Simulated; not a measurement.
# Sr2Au4, PBE: a self-consistent calculation at fixed positions

Program: an electronic-structure code (development build), plane waves with its own PAW datasets. The cell is disordered. It was generated, and needn't be a real material.

## Input

Lengths are in Å, energies in eV and positions fractional. Keys for the starting density, mixing and convergence are left out.

```yaml
crystal:
  lattice:
    - [4.86345, 0.770287, -0.821869]
    - [0.567913, 5.233853, -0.858619]
    - [0.671298, -0.387433, 6.592321]
  atoms:
    - { symbol: Sr, position: [0.863197, 0.871467, 0.320364] }
    - { symbol: Sr, position: [0.619138, 0.359456, 0.035758] }
    - { symbol: Au, position: [0.25704, 0.25796, 0.347093] }
    - { symbol: Au, position: [0.107702, 0.765673, 0.880758] }
    - { symbol: Au, position: [0.886348, 0.377747, 0.646884] }
    - { symbol: Au, position: [0.419361, 0.739559, 0.549247] }
kpoints:
  mp_grid: { grid: [4, 4, 3], shift: [0.5, 0.5, 0.0] }
magnetization:
  spin_polarized: false
scf:
  occupations: { method: fermi_dirac, width: 0.0423 }
  lower_state_search: "off"
hamiltonian:
  pseudopotentials: { kind: paw }
  xc: pbe
basis:
  ecutwfc: 420
```

## Result

- Free energy: -59687.5431 eV per cell, -9947.9238 eV per atom (its zero depends on the PAW datasets)
- Energy extrapolated to zero smearing: -59687.5374 eV per cell
- Valence electrons: 96
- k-points at the start of the run: 24
- Spin: not polarised

Electrons near each atom are the smooth valence density's integral over a sphere (radii in Å: Sr 1.40, Au 1.40). The spheres may overlap, only waves up to 11 Å⁻¹ are summed, and the values aren't ionic charges.

| Atom | Electrons |
|---|---|
| Sr 1 | 8.10 |
| Sr 2 | 8.02 |
| Au 3 | 17.83 |
| Au 4 | 17.79 |
| Au 5 | 17.85 |
| Au 6 | 17.81 |

Long-wave Fourier components of the smooth valence density, as the integral over the cell of the density times exp(-iG·r), in electrons:

| h k l | d, Å | Re | Im |
|---|---|---|---|
| 0 0 1 | 6.494 | -19.4 | 7.29 |
| 0 1 0 | 5.021 | -11.2 | 4.39 |
| 1 0 0 | 4.790 | 9.13 | -12.9 |
| 0 1 -1 | 4.407 | 18.6 | 15.2 |
| 1 1 0 | 4.064 | 7.82 | -7.93 |
| 1 0 -1 | 3.886 | 14.0 | -5.80 |
| 1 0 1 | 3.824 | 1.92 | 14.5 |
| 1 1 -1 | 3.745 | 0.03 | 5.77 |
| 0 1 1 | 3.645 | -11.3 | -4.84 |
| 0 0 2 | 3.247 | 4.75 | 6.71 |
| 1 1 1 | 3.207 | 25.3 | 38.3 |
| 1 -1 0 | 3.072 | -7.18 | -3.00 |
| 0 1 -2 | 3.005 | 3.29 | -1.35 |
| 1 -1 1 | 2.901 | 0.42 | -49.6 |

This state isn't known to be the ground state.
